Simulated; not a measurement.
# Cd6Au2P6, PBE: a self-consistent calculation at fixed positions

Program: an electronic-structure code (development build), plane waves with its own PAW datasets. The cell is a known structure type with other elements put in, at an estimated volume. It was generated, and needn't be a real material.

## Input

Lengths are in Å, energies in eV and positions fractional. Keys for the starting density, mixing and convergence are left out.

```yaml
crystal:
  lattice:
    - [4.137467, 0.0, 0.0]
    - [-2.068734, 3.583154, 0.0]
    - [0.0, 0.0, 20.272135]
  atoms:
    - { symbol: Cd, position: [0.3333, 0.6667, 0.12724] }
    - { symbol: Cd, position: [0.6666, 0.3333, 0.62724] }
    - { symbol: Cd, position: [0.3333, 0.6667, 0.37276] }
    - { symbol: Cd, position: [0.6667, 0.3334, 0.87276] }
    - { symbol: Au, position: [0.0, 0.0, 0.0] }
    - { symbol: Au, position: [0.0, 0.0, 0.5] }
    - { symbol: P, position: [0.3333, 0.6667, 0.57775] }
    - { symbol: P, position: [0.6666, 0.3333, 0.07775] }
    - { symbol: P, position: [0.3333, 0.6667, 0.92225] }
    - { symbol: P, position: [0.6667, 0.3334, 0.42225] }
    - { symbol: Cd, position: [0.3333, 0.6667, 0.75] }
    - { symbol: Cd, position: [0.6666, 0.3333, 0.25] }
    - { symbol: P, position: [0.3333, 0.6667, 0.25] }
    - { symbol: P, position: [0.6666, 0.3333, 0.75] }
kpoints:
  mp_grid: { grid: [5, 5, 1], shift: [0.0, 0.0, 0.5] }
magnetization:
  spin_polarized: false
scf:
  occupations: { method: fermi_dirac }
  lower_state_search: "off"
hamiltonian:
  pseudopotentials: { kind: paw }
  xc: pbe
basis:
  ecutwfc: 420
```

## Result

- Free energy: -80355.9416 eV per cell, -5739.7101 eV per atom (its zero depends on the PAW datasets)
- Energy extrapolated to zero smearing: -80355.7982 eV per cell
- Valence electrons: 188
- k-points at the start of the run: 13
- Spin: not polarised

Electrons near each atom are the smooth valence density's integral over a sphere (radii in Å: Cd 1.40, Au 1.40, P 1.39). The spheres may overlap, only waves up to 11 Å⁻¹ are summed, and the values aren't ionic charges.

| Atom | Electrons |
|---|---|
| Cd 1 | 18.85 |
| Cd 2 | 18.85 |
| Cd 3 | 18.85 |
| Cd 4 | 18.85 |
| Au 5 | 17.63 |
| Au 6 | 17.63 |
| P 7 | 4.34 |
| P 8 | 4.34 |
| P 9 | 4.34 |
| P 10 | 4.34 |
| Cd 11 | 19.01 |
| Cd 12 | 19.01 |
| P 13 | 4.89 |
| P 14 | 4.89 |

Long-wave Fourier components of the smooth valence density, as its integral over the cell times exp(-iG·r), in electrons:

| h k l | d, Å | Re | Im |
|---|---|---|---|
| 0 0 2 | 10.136 | -3.14 | 0.00 |
| 0 0 4 | 5.068 | -0.43 | 0.00 |
| 0 1 0 | 3.583 | -25.3 | 0.01 |
| 1 -1 0 | 3.583 | -25.4 | -0.02 |
| 1 0 0 | 3.583 | -25.3 | -0.01 |
| 0 1 1 | 3.529 | 11.5 | 0.00 |
| 0 1 -1 | 3.529 | -11.5 | 0.01 |
| 1 -1 1 | 3.529 | 11.5 | 0.00 |
| 1 -1 -1 | 3.529 | -11.5 | 0.00 |
| 1 0 1 | 3.529 | -11.5 | 0.00 |
| 1 0 -1 | 3.529 | 11.5 | 0.00 |
| 0 0 6 | 3.379 | -11.6 | 0.00 |
| 0 1 2 | 3.378 | 40.8 | -0.01 |
| 0 1 -2 | 3.378 | 40.8 | 0.01 |

This state isn't known to be the ground state.
